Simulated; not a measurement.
# C3Sc2Ce2, r2SCAN: a self-consistent calculation at fixed positions

Program: an electronic-structure code (development build), plane waves with its own PAW datasets. The cell is a known structure type with other elements put in, then strained and with its atoms displaced. It was generated, and needn't be a real material.

## Input

Lengths are in Å, energies in eV and positions fractional. Keys for the starting density, mixing and convergence are left out.

```yaml
crystal:
  lattice:
    - [-0.013298, 3.4506, -0.067029]
    - [6.144468, -1.748561, 0.039579]
    - [2.197207, 0.097912, -5.356062]
  atoms:
    - { symbol: C, position: [0.777262, 0.520259, 0.733397] }
    - { symbol: C, position: [0.278509, 0.516971, 0.286603] }
    - { symbol: C, position: [0.017364, 0.001962, 0.99848] }
    - { symbol: Sc, position: [0.132341, 0.306475, 0.677468] }
    - { symbol: Sc, position: [0.795623, 0.68304, 0.351297] }
    - { symbol: Ce, position: [0.398996, 0.772618, 0.813798] }
    - { symbol: Ce, position: [0.630652, 0.244089, 0.168765] }
kpoints:
  mp_grid: { grid: [6, 3, 4], shift: [0.0, 0.5, 0.0] }
magnetization:
  spin_polarized: true
scf:
  occupations: { method: fermi_dirac, width: 0.0277 }
hamiltonian:
  pseudopotentials: { kind: paw }
  xc: r2scan
basis:
  ecutwfc: 500
```

## Result

- Free energy: -18216.3780 eV per cell, -2602.3397 eV per atom (its zero depends on the PAW datasets)
- Energy extrapolated to zero smearing: -18216.3718 eV per cell
- Valence electrons: 58
- k-points at the start of the run: 38
- Spin: collinear
- Total spin moment of the cell: about -1.0 μB

Electrons near each atom are the smooth valence density's integral over a sphere (radii in Å: C 1.06, Sc 1.40, Ce 1.40). The spheres may overlap, only waves up to 11 Å⁻¹ are summed, and the values aren't ionic charges. The spin moments are the program's own, from other spheres that don't overlap.

| Atom | Electrons | Spin moment, μB |
|---|---|---|
| C 1 | 3.93 | 0.02 |
| C 2 | 3.92 | 0.02 |
| C 3 | 3.71 | 0.03 |
| Sc 4 | 10.14 | -0.02 |
| Sc 5 | 10.35 | -0.01 |
| Ce 6 | 9.44 | -0.20 |
| Ce 7 | 9.42 | -0.37 |

Long-wave Fourier components of the smooth valence density, as its integral over the cell times exp(-iG·r), in electrons:

| h k l | d, Å | Re | Im |
|---|---|---|---|
| 0 1 0 | 5.680 | -8.98 | 0.51 |
| 0 0 1 | 5.355 | 0.80 | 1.35 |
| 0 1 1 | 4.942 | 7.82 | -1.21 |
| 1 -1 0 | 3.320 | 3.66 | 1.65 |
| 0 1 -1 | 3.319 | 5.69 | -2.23 |
| 1 0 0 | 3.280 | 1.61 | 1.93 |
| 0 2 1 | 3.029 | -6.72 | 0.57 |
| 1 0 1 | 3.000 | 6.13 | 1.73 |
| 1 -1 -1 | 2.919 | 4.12 | 0.73 |
| 0 1 2 | 2.879 | -8.05 | -0.38 |
| 0 2 0 | 2.840 | -9.62 | -0.95 |
| 1 -1 1 | 2.734 | -12.3 | -2.02 |
| 0 0 2 | 2.678 | -11.6 | 1.11 |
| 1 0 -1 | 2.630 | -11.1 | -3.27 |

This state isn't known to be the ground state. An open f shell has many self-consistent states, and a run often ends in a higher one.
